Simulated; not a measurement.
# TiO3Ba, a composed functional: a self-consistent calculation at fixed positions

Program: an electronic-structure code (development build), plane waves with its own PAW datasets. The cell matches entry 1525437 of the Crystallography Open Database, at 1.015 times its volume per atom.

## Input

Lengths are in Å, energies in eV and positions fractional. Keys for the starting density, mixing and convergence are left out.

```yaml
crystal:
  lattice:
    - [4.01145262, 0.0, 0.0]
    - [0.0, 4.01145262, 0.0]
    - [0.0, 0.0, 4.04512008]
  atoms:
    - { symbol: Ti, position: [0.5, 0.5, 0.51], spin: 1.0 }
    - { symbol: O, position: [0.5, 0.0, 0.479] }
    - { symbol: O, position: [0.0, 0.5, 0.479] }
    - { symbol: O, position: [0.5, 0.5, 0.978] }
    - { symbol: Ba, position: [0.0, 0.0, 0.0] }
kpoints:
  mp_grid: { grid: [3, 3, 3], shift: [0, 0, 0] }
magnetization:
  spin_polarized: true
scf:
  occupations: { method: fermi_dirac, width: 0.024 }
hamiltonian:
  pseudopotentials: { kind: paw }
  xc:
    exchange: pbe
    correlation: pbe
    exx: { coeff: 0.196, omega: 0.109 }
basis:
  ecutwfc: 420
```

## Result

The hybrid ran on the mesh above. Its free energy and density were then corrected to a 5×5×5 mesh, by adding the change that a PBE run showed between the two meshes.

- Free energy: -10162.6311 eV per cell, -2032.5262 eV per atom (its zero depends on the PAW datasets)
- Valence electrons: 40
- k-points at the start of the run: 6
- Spin: collinear, with every site's spin moment under 0.01 μB

Electrons near each atom are the smooth valence density's integral over a sphere (radii in Å: Ti 1.40, O 0.95, Ba 1.40). The spheres may overlap, only waves up to 11 Å⁻¹ are summed, and the values aren't ionic charges.

| Atom | Electrons |
|---|---|
| Ti 1 | 11.59 |
| O 2 | 5.73 |
| O 3 | 5.73 |
| O 4 | 5.73 |
| Ba 5 | 7.43 |

Long-wave Fourier components of the smooth valence density, as its integral over the cell times exp(-iG·r), in electrons:

| h k l | d, Å | Re | Im |
|---|---|---|---|
| 0 0 1 | 4.045 | -8.45 | -0.09 |
| 0 1 0 | 4.011 | -8.48 | 0.00 |
| 1 0 0 | 4.011 | -8.48 | 0.00 |
| 0 1 1 | 2.848 | 5.54 | -1.06 |
| 0 1 -1 | 2.848 | 5.54 | 1.06 |
| 1 0 1 | 2.848 | 5.54 | -1.06 |
| 1 0 -1 | 2.848 | 5.54 | 1.06 |
| 1 1 0 | 2.837 | 5.46 | 0.00 |
| 1 -1 0 | 2.837 | 5.46 | 0.00 |
| 1 1 1 | 2.322 | 7.10 | 1.85 |
| 1 1 -1 | 2.322 | 7.10 | -1.85 |
| 1 -1 1 | 2.322 | 7.10 | 1.85 |
| 1 -1 -1 | 2.322 | 7.10 | -1.85 |
| 0 0 2 | 2.023 | 14.7 | 1.89 |

This state isn't known to be the ground state.
